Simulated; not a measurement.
# RuF2, r2SCANh: a self-consistent calculation at fixed positions

Program: an electronic-structure code (development build), plane waves with its own PAW datasets. The system is an isolated atom, molecule or cluster in a periodic box.

## Input

Lengths are in Å, energies in eV and positions fractional. Keys for the starting density, mixing and convergence are left out.

```yaml
crystal:
  lattice:
    - [14.598184, 0.0, 0.0]
    - [0.0, 14.598184, 0.0]
    - [0.0, 0.0, 14.598184]
  atoms:
    - { symbol: Ru, position: [0.5, 0.5, 0.5], spin: 2 }
    - { symbol: F, position: [0.609155043, 0.5, 0.575724185] }
    - { symbol: F, position: [0.390844957, 0.5, 0.575724185] }
kpoints:
  mp_grid: { grid: [1, 1, 1], shift: [0, 0, 0] }
magnetization:
  spin_polarized: true
scf:
  occupations: { method: gaussian, width: 0.0263 }
hamiltonian:
  pseudopotentials: { kind: paw }
  xc: r2scanh
basis:
  ecutwfc: 500
```

## Result

- Free energy: -7504.6779 eV per cell, -2501.5593 eV per atom (its zero depends on the PAW datasets)
- Valence electrons: 30
- k-points at the start of the run: 1
- Spin: collinear
- Total spin moment of the cell: about 4.0 μB

Electrons near each atom are the smooth valence density's integral over a sphere (radii in Å: Ru 1.40, F 0.96). The spheres may overlap, only waves up to 11 Å⁻¹ are summed, and the values aren't ionic charges. The spin moments are the program's own, from other spheres that don't overlap.

| Atom | Electrons | Spin moment, μB |
|---|---|---|
| Ru 1 | 14.70 | 2.29 |
| F 2 | 6.69 | 0.21 |
| F 3 | 6.69 | 0.21 |

Long-wave Fourier components of the smooth valence density, as its integral over the cell times exp(-iG·r), in electrons:

| h k l | d, Å | Re | Im |
|---|---|---|---|
| 0 0 1 | 14.598 | -27.9 | 6.71 |
| 0 1 0 | 14.598 | -29.4 | 0.00 |
| 1 0 0 | 14.598 | -26.2 | 0.00 |
| 0 1 1 | 10.322 | 27.4 | -6.62 |
| 0 1 -1 | 10.322 | 27.4 | 6.62 |
| 1 0 1 | 10.322 | 24.5 | -5.12 |
| 1 0 -1 | 10.322 | 24.5 | 5.12 |
| 1 1 0 | 10.322 | 25.7 | 0.00 |
| 1 -1 0 | 10.322 | 25.7 | 0.00 |
| 1 1 1 | 8.428 | -24.0 | 5.05 |
| 1 1 -1 | 8.428 | -24.0 | -5.05 |
| 1 -1 1 | 8.428 | -24.0 | 5.05 |
| 1 -1 -1 | 8.428 | -24.0 | -5.05 |
| 0 0 2 | 7.299 | 22.1 | -11.5 |

This state isn't known to be the ground state.
